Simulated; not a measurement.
# PtGaHSn, PBEsol: a self-consistent calculation at fixed positions

Program: an electronic-structure code (development build), plane waves with its own PAW datasets. The cell is a known structure type with other elements put in, at an estimated volume. It was generated, and needn't be a real material.

## Input

Lengths are in Å, energies in eV and positions fractional. Keys for the starting density, mixing and convergence are left out.

```yaml
crystal:
  lattice:
    - [4.059463, 0.0, 0.0]
    - [-2.029732, 3.515599, 0.0]
    - [0.0, 0.0, 4.71749]
  atoms:
    - { symbol: Pt, position: [0.0, 0.0, 0.0] }
    - { symbol: Ga, position: [0.6667, 0.3333, 0.5509] }
    - { symbol: H, position: [0.6667, 0.3333, 0.8737] }
    - { symbol: Sn, position: [0.3333, 0.6667, 0.4424] }
kpoints:
  mp_grid: { grid: [5, 5, 4], shift: [0.0, 0.0, 0.5] }
magnetization:
  spin_polarized: false
scf:
  occupations: { method: gaussian, width: 0.1941 }
  lower_state_search: "off"
hamiltonian:
  pseudopotentials: { kind: paw }
  xc: pbesol
basis:
  ecutwfc: 420
```

## Result

- Free energy: -22089.2158 eV per cell, -5522.3040 eV per atom (its zero depends on the PAW datasets)
- Energy extrapolated to zero smearing: -22089.2034 eV per cell
- Valence electrons: 46
- k-points at the start of the run: 30
- Spin: not polarised

Electrons near each atom are the smooth valence density's integral over a sphere (radii in Å: Pt 1.40, Ga 1.40, H 0.66, Sn 1.40). The spheres may overlap, only waves up to 11 Å⁻¹ are summed, and the values aren't ionic charges.

| Atom | Electrons |
|---|---|
| Pt 1 | 16.67 |
| Ga 2 | 12.61 |
| H 3 | 0.62 |
| Sn 4 | 12.44 |

Long-wave Fourier components of the smooth valence density, as its integral over the cell times exp(-iG·r), in electrons:

| h k l | d, Å | Re | Im |
|---|---|---|---|
| 0 0 1 | 4.718 | -5.42 | 0.17 |
| 0 1 0 | 3.516 | 2.52 | -1.18 |
| 1 0 0 | 3.516 | 2.52 | 1.18 |
| 1 -1 0 | 3.516 | 2.51 | -1.18 |
| 0 1 1 | 2.819 | 22.8 | 0.36 |
| 0 1 -1 | 2.819 | 12.6 | 0.87 |
| 1 0 1 | 2.819 | 12.6 | -0.87 |
| 1 0 -1 | 2.819 | 22.8 | -0.36 |
| 1 -1 1 | 2.819 | 22.8 | 0.36 |
| 1 -1 -1 | 2.819 | 12.7 | 0.87 |
| 0 0 2 | 2.359 | 19.4 | 0.10 |
| 1 1 0 | 2.030 | 19.2 | 0.00 |
| 2 -1 0 | 2.030 | 19.2 | 0.00 |
| 1 -2 0 | 2.030 | 19.2 | 0.00 |

This state isn't known to be the ground state.
